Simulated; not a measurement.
# Hg4Tb4, PBE: a self-consistent calculation at fixed positions

Program: an electronic-structure code (development build), plane waves with its own PAW datasets. The cell is strained, with displaced atoms. It was generated, and needn't be a real material.

## Input

Lengths are in Å, energies in eV and positions fractional. Keys for the starting density, mixing and convergence are left out.

```yaml
crystal:
  lattice:
    - [3.746196, 3.602021, -3.682107]
    - [-3.707232, 3.674379, 3.793429]
    - [3.717845, 0.075143, 3.728898]
  atoms:
    - { symbol: Hg, position: [0.997322, 0.010627, 0.996213] }
    - { symbol: Hg, position: [0.509464, 0.497157, 0.002961] }
    - { symbol: Hg, position: [0.73968, 0.244765, 0.520401] }
    - { symbol: Hg, position: [0.25802, 0.761034, 0.503159] }
    - { symbol: Tb, position: [0.251696, 0.243466, 0.502521] }
    - { symbol: Tb, position: [0.749473, 0.754828, 0.501638] }
    - { symbol: Tb, position: [0.501642, 0.006026, 0.99783] }
    - { symbol: Tb, position: [0.998795, 0.496895, 0.004935] }
kpoints:
  mp_grid: { grid: [3, 3, 4], shift: [0.5, 0.0, 0.5] }
magnetization:
  spin_polarized: false
scf:
  occupations: { method: fermi_dirac }
  lower_state_search: "off"
hamiltonian:
  pseudopotentials: { kind: paw }
  xc: pbe
basis:
  ecutwfc: 420
```

## Result

- Free energy: -95013.2139 eV per cell, -11876.6517 eV per atom (its zero depends on the PAW datasets)
- Energy extrapolated to zero smearing: -95011.5784 eV per cell
- Valence electrons: 156
- k-points at the start of the run: 18
- Spin: not polarised

Electrons near each atom are the smooth valence density's integral over a sphere (radii in Å: Hg 1.40, Tb 1.40). The spheres may overlap, only waves up to 11 Å⁻¹ are summed, and the values aren't ionic charges.

| Atom | Electrons |
|---|---|
| Hg 1 | 18.71 |
| Hg 2 | 18.70 |
| Hg 3 | 18.71 |
| Hg 4 | 18.70 |
| Tb 5 | 16.89 |
| Tb 6 | 16.88 |
| Tb 7 | 16.90 |
| Tb 8 | 16.87 |

Long-wave Fourier components of the smooth valence density, as its integral over the cell times exp(-iG·r), in electrons:

| h k l | d, Å | Re | Im |
|---|---|---|---|
| 0 1 0 | 6.028 | 2.94 | -2.47 |
| 1 0 0 | 5.951 | -2.23 | 1.62 |
| 1 -1 0 | 5.278 | -0.12 | -1.29 |
| 0 0 1 | 5.264 | 0.13 | 2.74 |
| 0 1 1 | 4.016 | -0.85 | -0.83 |
| 1 0 1 | 3.987 | 0.40 | 1.42 |
| 0 1 -1 | 3.916 | -4.27 | -3.52 |
| 1 0 -1 | 3.900 | 3.45 | 1.65 |
| 1 -1 -1 | 3.732 | 4.41 | 2.37 |
| 1 -1 1 | 3.722 | 4.47 | -0.64 |
| 1 1 0 | 3.637 | 4.40 | -1.40 |
| 1 -2 0 | 3.185 | 0.68 | 1.95 |
| 2 -1 0 | 3.150 | 0.51 | 3.41 |
| 1 1 1 | 3.033 | 0.10 | 1.22 |

This state isn't known to be the ground state.
